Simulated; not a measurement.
# GdN, PBE: a self-consistent calculation at fixed positions

Program: an electronic-structure code (development build), plane waves with its own PAW datasets. The cell is strained, with displaced atoms. It was generated, and needn't be a real material.

## Input

Lengths are in Å, energies in eV and positions fractional. Keys for the starting density, mixing and convergence are left out.

```yaml
crystal:
  lattice:
    - [0.061543, 2.376986, 2.36085]
    - [2.537075, -0.039829, 2.462221]
    - [2.564264, 2.505547, -0.067018]
  atoms:
    - { symbol: Gd, position: [0.003524, 0.936887, 0.052347] }
    - { symbol: "N", position: [0.412117, 0.5475, 0.46941] }
kpoints:
  mp_grid: { grid: [7, 6, 6], shift: [0.5, 0.5, 0.0] }
magnetization:
  spin_polarized: true
scf:
  occupations: { method: fermi_dirac }
hamiltonian:
  pseudopotentials: { kind: paw }
  xc: pbe
basis:
  ecutwfc: 420
```

## Result

- Free energy: -9718.8422 eV per cell, -4859.4211 eV per atom (its zero depends on the PAW datasets)
- Energy extrapolated to zero smearing: -9718.8414 eV per cell
- Valence electrons: 23
- k-points at the start of the run: 126
- Spin: collinear
- Total spin moment of the cell: about 7.0 μB

Electrons near each atom are the smooth valence density's integral over a sphere (radii in Å: Gd 1.40, N 1.02). The spheres may overlap, only waves up to 11 Å⁻¹ are summed, and the values aren't ionic charges. The spin moments are the program's own, from other spheres that don't overlap.

| Atom | Electrons | Spin moment, μB |
|---|---|---|
| Gd 1 | 16.08 | 6.63 |
| N 2 | 4.91 | -0.07 |

Long-wave Fourier components of the smooth valence density, as its integral over the cell times exp(-iG·r), in electrons:

| h k l | d, Å | Re | Im |
|---|---|---|---|
| 0 0 1 | 2.943 | 6.33 | -3.99 |
| 0 1 0 | 2.902 | 6.10 | 4.95 |
| 1 1 1 | 2.835 | 6.92 | -0.99 |
| 1 0 0 | 2.744 | 6.90 | -1.91 |
| 0 1 1 | 2.518 | 11.8 | 0.28 |
| 1 0 1 | 2.456 | 10.1 | -0.92 |
| 1 1 0 | 2.441 | 10.7 | 3.83 |
| 0 1 -1 | 1.794 | 5.43 | 2.76 |
| 1 1 2 | 1.791 | 6.40 | -0.50 |
| 1 2 1 | 1.766 | 6.27 | 2.46 |
| 1 0 -1 | 1.739 | 6.23 | 2.05 |
| 1 -1 0 | 1.727 | 5.49 | -0.88 |
| 2 1 1 | 1.674 | 5.35 | 1.27 |
| 0 1 2 | 1.530 | 2.61 | -1.05 |

This state isn't known to be the ground state.
